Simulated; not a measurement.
# K2Y2Au2, r2SCAN: a self-consistent calculation at fixed positions

Program: an electronic-structure code (development build), plane waves with its own PAW datasets. The cell is a known structure type with other elements put in, at an estimated volume. It was generated, and needn't be a real material.

## Input

Lengths are in Å, energies in eV and positions fractional. Keys for the starting density, mixing and convergence are left out.

```yaml
crystal:
  lattice:
    - [4.720634, 0.0, 0.0]
    - [-2.360317, 4.088192, 0.0]
    - [0.0, 0.0, 8.307347]
  atoms:
    - { symbol: K, position: [0.3333, 0.6667, 0.775] }
    - { symbol: K, position: [0.6666, 0.3333, 0.275] }
    - { symbol: "Y", position: [0.0, 0.0, 0.0] }
    - { symbol: "Y", position: [0.0, 0.0, 0.5] }
    - { symbol: Au, position: [0.3333, 0.6667, 0.234] }
    - { symbol: Au, position: [0.6666, 0.3333, 0.734] }
kpoints:
  mp_grid: { grid: [5, 5, 2], shift: [0.0, 0.0, 0.5] }
magnetization:
  spin_polarized: false
scf:
  occupations: { method: fermi_dirac, width: 0.0257 }
  lower_state_search: "off"
hamiltonian:
  pseudopotentials: { kind: paw }
  xc: r2scan
basis:
  ecutwfc: 500
```

## Result

- Free energy: -37129.3130 eV per cell, -6188.2188 eV per atom (its zero depends on the PAW datasets)
- Energy extrapolated to zero smearing: -37129.3021 eV per cell
- Valence electrons: 78
- k-points at the start of the run: 15
- Spin: not polarised

Electrons near each atom are the smooth valence density's integral over a sphere (radii in Å: K 1.40, Y 1.40, Au 1.40). The spheres may overlap, only waves up to 11 Å⁻¹ are summed, and the values aren't ionic charges.

| Atom | Electrons |
|---|---|
| K 1 | 8.12 |
| K 2 | 8.12 |
| Y 3 | 8.69 |
| Y 4 | 8.69 |
| Au 5 | 17.90 |
| Au 6 | 17.90 |

Long-wave Fourier components of the smooth valence density, as its integral over the cell times exp(-iG·r), in electrons:

| h k l | d, Å | Re | Im |
|---|---|---|---|
| 0 0 2 | 4.154 | -26.8 | -1.96 |
| 0 1 0 | 4.088 | -7.11 | 0.00 |
| 1 0 0 | 4.088 | -7.13 | -0.01 |
| 1 -1 0 | 4.088 | -7.13 | -0.01 |
| 0 1 1 | 3.668 | 13.6 | 3.95 |
| 0 1 -1 | 3.668 | -13.6 | 3.95 |
| 1 0 1 | 3.668 | -13.6 | -3.95 |
| 1 0 -1 | 3.668 | 13.6 | -3.95 |
| 1 -1 1 | 3.668 | 13.6 | 3.95 |
| 1 -1 -1 | 3.668 | -13.6 | 3.95 |
| 0 1 2 | 2.914 | 25.6 | 0.76 |
| 0 1 -2 | 2.914 | 25.6 | -0.76 |
| 1 0 2 | 2.914 | 25.6 | 0.77 |
| 1 0 -2 | 2.914 | 25.6 | -0.76 |

This state isn't known to be the ground state.
